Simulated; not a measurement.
# HfAgCs2Cl6, PBE: a self-consistent calculation at fixed positions

Program: an electronic-structure code (development build), plane waves with its own PAW datasets. The cell is a known structure type with other elements put in, at an estimated volume. It was generated, and needn't be a real material.

## Input

Lengths are in Å, energies in eV and positions fractional. Keys for the starting density, mixing and convergence are left out.

```yaml
crystal:
  lattice:
    - [0.0, 5.366126, 5.366126]
    - [5.366126, 0.0, 5.366126]
    - [5.366126, 5.366126, 0.0]
  atoms:
    - { symbol: Hf, position: [0.0, 0.0, 0.0] }
    - { symbol: Ag, position: [0.5, 0.5, 0.5] }
    - { symbol: Cs, position: [0.75, 0.75, 0.75] }
    - { symbol: Cs, position: [0.25, 0.25, 0.25] }
    - { symbol: Cl, position: [0.7522, 0.7522, 0.2478] }
    - { symbol: Cl, position: [0.2478, 0.2478, 0.7522] }
    - { symbol: Cl, position: [0.2478, 0.7522, 0.7522] }
    - { symbol: Cl, position: [0.7522, 0.2478, 0.2478] }
    - { symbol: Cl, position: [0.7522, 0.2478, 0.7522] }
    - { symbol: Cl, position: [0.2478, 0.7522, 0.2478] }
kpoints:
  mp_grid: { grid: [3, 3, 3], shift: [0.0, 0.0, 0.0] }
magnetization:
  spin_polarized: false
scf:
  occupations: { method: fermi_dirac }
  lower_state_search: "off"
hamiltonian:
  pseudopotentials: { kind: paw }
  xc: pbe
basis:
  ecutwfc: 420
```

## Result

- Free energy: -41145.5867 eV per cell, -4114.5587 eV per atom (its zero depends on the PAW datasets)
- Energy extrapolated to zero smearing: -41145.4627 eV per cell
- Valence electrons: 105
- k-points at the start of the run: 4
- Spin: not polarised

Electrons near each atom are the smooth valence density's integral over a sphere (radii in Å: Hf 1.40, Ag 1.40, Cs 1.40, Cl 1.28). The spheres may overlap, only waves up to 11 Å⁻¹ are summed, and the values aren't ionic charges.

| Atom | Electrons |
|---|---|
| Hf 1 | 23.69 |
| Ag 2 | 17.88 |
| Cs 3 | 6.67 |
| Cs 4 | 6.67 |
| Cl 5 | 6.21 |
| Cl 6 | 6.21 |
| Cl 7 | 6.21 |
| Cl 8 | 6.21 |
| Cl 9 | 6.21 |
| Cl 10 | 6.21 |

Long-wave Fourier components of the smooth valence density, as its integral over the cell times exp(-iG·r), in electrons:

| h k l | d, Å | Re | Im |
|---|---|---|---|
| 0 0 1 | 6.196 | 6.53 | 0.00 |
| 0 1 0 | 6.196 | 6.53 | 0.00 |
| 1 0 0 | 6.196 | 6.53 | 0.00 |
| 1 1 1 | 6.196 | 6.53 | 0.00 |
| 0 1 1 | 5.366 | 37.9 | 0.00 |
| 1 0 1 | 5.366 | 37.9 | 0.00 |
| 1 1 0 | 5.366 | 37.9 | 0.00 |
| 0 1 -1 | 3.794 | 33.6 | 0.00 |
| 1 0 -1 | 3.794 | 33.6 | 0.00 |
| 1 1 2 | 3.794 | 33.6 | 0.00 |
| 1 -1 0 | 3.794 | 33.6 | 0.00 |
| 1 2 1 | 3.794 | 33.6 | 0.00 |
| 2 1 1 | 3.794 | 33.6 | 0.00 |
| 0 1 2 | 3.236 | 4.67 | 0.00 |

This state isn't known to be the ground state.
